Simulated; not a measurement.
# La6I6Ru2, a composed functional: a self-consistent calculation at fixed positions

Program: an electronic-structure code (development build), plane waves with its own PAW datasets. The cell is strained, with displaced atoms. It was generated, and needn't be a real material.

## Input

Lengths are in Å, energies in eV and positions fractional. Keys for the starting density, mixing and convergence are left out.

```yaml
crystal:
  lattice:
    - [9.4601726, -0.0704127, 0.06786174]
    - [-0.03276003, 4.43193523, 0.01679183]
    - [-0.66419729, 0.05380341, 12.67768657]
  atoms:
    - { symbol: La, position: [0.09782483, 0.25022897, 0.8893967] }
    - { symbol: La, position: [0.9017785, 0.74645516, 0.10896748] }
    - { symbol: La, position: [0.12059919, 0.24720838, 0.33704118] }
    - { symbol: La, position: [0.87793874, 0.75107897, 0.66190664] }
    - { symbol: La, position: [0.31800483, 0.74746319, 0.12264158] }
    - { symbol: La, position: [0.6799285, 0.2405837, 0.8789043] }
    - { symbol: I, position: [0.39537301, 0.75398297, 0.86043081] }
    - { symbol: I, position: [0.61005496, 0.25259906, 0.13889851] }
    - { symbol: I, position: [0.37581976, 0.75069407, 0.38246642] }
    - { symbol: I, position: [0.62362259, 0.24871111, 0.61680908] }
    - { symbol: I, position: [0.13431442, 0.24429239, 0.61988247] }
    - { symbol: I, position: [0.86613089, 0.75054416, 0.38164785] }
    - { symbol: Ru, position: [0.11347139, 0.25019591, 0.12415623] }
    - { symbol: Ru, position: [0.88306913, 0.75583939, 0.8705492] }
kpoints:
  mp_grid: { grid: [2, 4, 2], shift: [0.0, 0.5, 0.0] }
magnetization:
  spin_polarized: false
scf:
  occupations: { method: cold, width: 0.0854 }
  lower_state_search: "off"
hamiltonian:
  pseudopotentials: { kind: paw }
  xc: { exchange: slater, correlation: lda }
basis:
  ecutwfc: 420
```

## Result

- Free energy: -92122.9467 eV per cell, -6580.2105 eV per atom (its zero depends on the PAW datasets)
- Energy extrapolated to zero smearing: -92122.9467 eV per cell
- Valence electrons: 200
- k-points at the start of the run: 8
- Spin: not polarised

Electrons near each atom are the smooth valence density's integral over a sphere (radii in Å: La 1.40, I 1.40, Ru 1.40). The spheres may overlap, only waves up to 11 Å⁻¹ are summed, and the values aren't ionic charges.

| Atom | Electrons |
|---|---|
| La 1 | 8.22 |
| La 2 | 8.22 |
| La 3 | 8.25 |
| La 4 | 8.28 |
| La 5 | 8.21 |
| La 6 | 8.22 |
| I 7 | 15.11 |
| I 8 | 15.11 |
| I 9 | 15.11 |
| I 10 | 15.11 |
| I 11 | 15.12 |
| I 12 | 15.12 |
| Ru 13 | 15.23 |
| Ru 14 | 15.25 |

Long-wave Fourier components of the smooth valence density, as its integral over the cell times exp(-iG·r), in electrons:

| h k l | d, Å | Re | Im |
|---|---|---|---|
| 0 0 1 | 12.682 | 14.4 | 0.44 |
| 1 0 0 | 9.450 | 18.2 | 0.64 |
| 1 0 -1 | 7.747 | 14.3 | 0.35 |
| 1 0 1 | 7.419 | -12.9 | 0.00 |
| 0 0 2 | 6.341 | -4.63 | -0.09 |
| 1 0 -2 | 5.379 | -1.98 | 0.45 |
| 1 0 2 | 5.159 | 1.86 | -0.55 |
| 2 0 0 | 4.725 | 2.72 | -0.23 |
| 2 0 -1 | 4.494 | 3.56 | -0.96 |
| 0 1 0 | 4.431 | 1.54 | 0.01 |
| 2 0 1 | 4.364 | 5.85 | -0.20 |
| 0 0 3 | 4.227 | -11.1 | -1.02 |
| 0 1 1 | 4.194 | 2.90 | 0.99 |
| 0 1 -1 | 4.173 | -3.11 | -1.84 |

This state isn't known to be the ground state.
